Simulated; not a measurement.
# Th8Ag4, PBE: a self-consistent calculation at fixed positions

Program: an electronic-structure code (development build), plane waves with its own PAW datasets. The cell is strained, with displaced atoms. It was generated, and needn't be a real material.

## Input

Lengths are in Å, energies in eV and positions fractional. Keys for the starting density, mixing and convergence are left out.

```yaml
crystal:
  lattice:
    - [-7.681716, 0.031194, 5.88622]
    - [3.833949, -3.712354, 2.913876]
    - [3.908536, 3.892722, 3.051279]
  atoms:
    - { symbol: Th, position: [0.406596, 0.908568, 0.210968] }
    - { symbol: Th, position: [0.898071, 0.41897, 0.741685] }
    - { symbol: Th, position: [0.311671, 0.521828, 0.799792] }
    - { symbol: Th, position: [0.822105, 0.03659, 0.321772] }
    - { symbol: Th, position: [0.083864, 0.594754, 0.257219] }
    - { symbol: Th, position: [0.599217, 0.109109, 0.759713] }
    - { symbol: Th, position: [0.180243, 0.020642, 0.67177] }
    - { symbol: Th, position: [0.662059, 0.477398, 0.218763] }
    - { symbol: Ag, position: [0.098694, 0.157847, 0.148705] }
    - { symbol: Ag, position: [0.669096, 0.659142, 0.670537] }
    - { symbol: Ag, position: [0.401387, 0.400529, 0.367108] }
    - { symbol: Ag, position: [0.877931, 0.860336, 0.907698] }
kpoints:
  mp_grid: { grid: [2, 3, 3], shift: [0.0, 0.0, 0.0] }
magnetization:
  spin_polarized: false
scf:
  occupations: { method: fermi_dirac }
  lower_state_search: "off"
hamiltonian:
  pseudopotentials: { kind: paw }
  xc: pbe
basis:
  ecutwfc: 420
```

## Result

- Free energy: -136230.6835 eV per cell, -11352.5570 eV per atom (its zero depends on the PAW datasets)
- Energy extrapolated to zero smearing: -136230.4207 eV per cell
- Valence electrons: 172
- k-points at the start of the run: 10
- Spin: not polarised

Electrons near each atom are the smooth valence density's integral over a sphere (radii in Å: Th 1.40, Ag 1.40). The spheres may overlap, only waves up to 11 Å⁻¹ are summed, and the values aren't ionic charges.

| Atom | Electrons |
|---|---|
| Th 1 | 8.53 |
| Th 2 | 8.62 |
| Th 3 | 8.53 |
| Th 4 | 8.57 |
| Th 5 | 8.56 |
| Th 6 | 8.58 |
| Th 7 | 8.54 |
| Th 8 | 8.60 |
| Ag 9 | 18.21 |
| Ag 10 | 18.29 |
| Ag 11 | 18.24 |
| Ag 12 | 18.25 |

Long-wave Fourier components of the smooth valence density, as the integral over the cell of the density times exp(-iG·r), in electrons:

| h k l | d, Å | Re | Im |
|---|---|---|---|
| 1 0 0 | 9.350 | 4.03 | 7.84 |
| 0 0 1 | 6.040 | 3.02 | -2.20 |
| 0 1 0 | 5.807 | -3.70 | -0.16 |
| 1 0 -1 | 5.466 | 48.0 | 2.66 |
| 1 -1 0 | 5.362 | 43.7 | 2.31 |
| 1 0 1 | 4.755 | -1.66 | 1.06 |
| 1 -1 -1 | 4.732 | -5.01 | 3.61 |
| 0 1 1 | 4.719 | -3.77 | 4.30 |
| 2 0 0 | 4.675 | -4.41 | 1.53 |
| 1 1 0 | 4.593 | -0.01 | 0.68 |
| 2 0 -1 | 4.003 | 4.75 | 19.3 |
| 2 -1 0 | 3.991 | 8.39 | 8.96 |
| 2 -1 -1 | 3.855 | 34.1 | 3.90 |
| 1 1 1 | 3.834 | -0.95 | -10.6 |

This state isn't known to be the ground state.
